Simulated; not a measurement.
# Al3CCu2Mg2, a composed functional: a self-consistent calculation at fixed positions

Program: an electronic-structure code (development build), plane waves with its own PAW datasets. The cell is a crystal's, with a point defect. It was generated, and needn't be a real material.

## Input

Lengths are in Å, energies in eV and positions fractional. Keys for the starting density, mixing and convergence are left out.

```yaml
crystal:
  lattice:
    - [3.878596, -0.029353, -0.048821]
    - [1.973191, -4.568627, 0.071514]
    - [0.086691, 0.147516, -7.021537]
  atoms:
    - { symbol: Al, position: [0.366784, 0.273722, 0.944772] }
    - { symbol: Al, position: [0.656437, 0.723298, 0.441945] }
    - { symbol: Al, position: [0.665507, 0.682666, 0.041123] }
    - { symbol: C, position: [0.368683, 0.286726, 0.550274] }
    - { symbol: Cu, position: [0.782916, 0.458073, 0.748245] }
    - { symbol: Cu, position: [0.213001, 0.551797, 0.255143] }
    - { symbol: Mg, position: [0.100763, 0.867137, 0.746357] }
    - { symbol: Mg, position: [0.944304, 0.119316, 0.246101] }
kpoints:
  mp_grid: { grid: [5, 4, 3], shift: [0.0, 0.0, 0.5] }
magnetization:
  spin_polarized: false
scf:
  occupations: { method: fermi_dirac }
  lower_state_search: "off"
hamiltonian:
  pseudopotentials: { kind: paw }
  xc: { exchange: { pbe: 0.14, rpbe: 0.86 }, correlation: pbe }
total_charge: -2
basis:
  ecutwfc: 420
```

## Result

- Free energy: -18961.9556 eV per cell, -2370.2444 eV per atom (its zero depends on the PAW datasets)
- Energy extrapolated to zero smearing: -18961.9106 eV per cell
- Valence electrons: 73
- k-points at the start of the run: 31
- Spin: not polarised

Electrons near each atom are the smooth valence density's integral over a sphere (radii in Å: Al 1.40, C 1.06, Cu 1.40, Mg 1.40). The spheres may overlap, only waves up to 11 Å⁻¹ are summed, and the values aren't ionic charges.

| Atom | Electrons |
|---|---|
| Al 1 | 2.40 |
| Al 2 | 2.33 |
| Al 3 | 2.53 |
| C 4 | 3.33 |
| Cu 5 | 18.98 |
| Cu 6 | 19.05 |
| Mg 7 | 9.15 |
| Mg 8 | 9.15 |

Long-wave Fourier components of the smooth valence density, as its integral over the cell times exp(-iG·r), in electrons:

| h k l | d, Å | Re | Im |
|---|---|---|---|
| 0 0 1 | 7.015 | -2.00 | 0.53 |
| 0 1 0 | 4.551 | -22.2 | -0.21 |
| 0 1 -1 | 3.894 | 0.80 | 2.07 |
| 0 1 1 | 3.746 | 0.87 | 0.39 |
| 1 1 0 | 3.588 | 13.4 | 0.12 |
| 1 0 0 | 3.547 | 16.6 | -2.96 |
| 0 0 2 | 3.508 | -41.9 | -0.94 |
| 1 0 1 | 3.217 | -20.3 | -0.05 |
| 1 1 1 | 3.203 | 25.5 | -2.48 |
| 1 1 -1 | 3.185 | -23.5 | -1.61 |
| 1 0 -1 | 3.116 | 22.3 | 3.67 |
| 0 1 -2 | 2.837 | 18.3 | -2.01 |
| 0 1 2 | 2.723 | 15.1 | -3.45 |
| 1 0 2 | 2.545 | -18.2 | 0.84 |

This state isn't known to be the ground state.
